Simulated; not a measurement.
# Ta2O5, PBE: a self-consistent calculation at fixed positions

Program: an electronic-structure code (development build), plane waves with its own PAW datasets. The cell is strained, with displaced atoms. It was generated, and needn't be a real material.

## Input

Lengths are in Å, energies in eV and positions fractional. Keys for the starting density, mixing and convergence are left out.

```yaml
crystal:
  lattice:
    - [2.67661537, 2.38230696, -0.00997457]
    - [2.68727752, -2.39416282, -0.01977282]
    - [1.90840326, -0.01574272, -5.61828915]
  atoms:
    - { symbol: Ta, position: [0.20736602, 0.22096482, 0.73963553] }
    - { symbol: Ta, position: [0.81332968, 0.77967734, 0.28161898] }
    - { symbol: O, position: [0.38401982, 0.02056528, 0.0594337] }
    - { symbol: O, position: [0.93621882, 0.65348333, 0.96370517] }
    - { symbol: O, position: [0.74379319, 0.41101221, 0.67605508] }
    - { symbol: O, position: [0.60766503, 0.22528213, 0.31901983] }
    - { symbol: O, position: [0.18830059, 0.81922019, 0.52403985] }
kpoints:
  mp_grid: { grid: [5, 5, 3], shift: [0.0, 0.5, 0.5] }
magnetization:
  spin_polarized: false
scf:
  occupations: { method: fermi_dirac }
  lower_state_search: "off"
hamiltonian:
  pseudopotentials: { kind: paw }
  xc: pbe
basis:
  ecutwfc: 420
```

## Result

- Free energy: -22703.1810 eV per cell, -3243.3116 eV per atom (its zero depends on the PAW datasets)
- Energy extrapolated to zero smearing: -22703.1776 eV per cell
- Valence electrons: 56
- k-points at the start of the run: 38
- Spin: not polarised

Electrons near each atom are the smooth valence density's integral over a sphere (radii in Å: Ta 1.40, O 0.95). The spheres may overlap, only waves up to 11 Å⁻¹ are summed, and the values aren't ionic charges.

| Atom | Electrons |
|---|---|
| Ta 1 | 11.57 |
| Ta 2 | 11.84 |
| O 3 | 5.69 |
| O 4 | 5.72 |
| O 5 | 5.90 |
| O 6 | 5.92 |
| O 7 | 5.75 |

Long-wave Fourier components of the smooth valence density, as its integral over the cell times exp(-iG·r), in electrons:

| h k l | d, Å | Re | Im |
|---|---|---|---|
| 0 0 1 | 5.608 | -2.26 | 0.15 |
| 0 1 0 | 3.481 | 3.47 | 0.44 |
| 1 0 0 | 3.471 | 3.54 | 1.78 |
| 0 1 1 | 3.315 | 10.9 | -5.17 |
| 1 0 1 | 3.295 | 10.8 | 3.85 |
| 0 0 2 | 2.804 | -5.50 | -0.98 |
| 1 0 -1 | 2.697 | -8.25 | -5.36 |
| 0 1 -1 | 2.696 | -6.91 | 6.75 |
| 1 1 1 | 2.659 | -0.99 | 0.61 |
| 1 1 0 | 2.535 | -7.36 | 0.49 |
| 0 1 2 | 2.476 | 0.15 | 9.45 |
| 1 0 2 | 2.463 | -3.35 | -6.03 |
| 1 -1 0 | 2.388 | -0.99 | -15.7 |
| 1 1 2 | 2.289 | -4.66 | -2.10 |

This state isn't known to be the ground state.
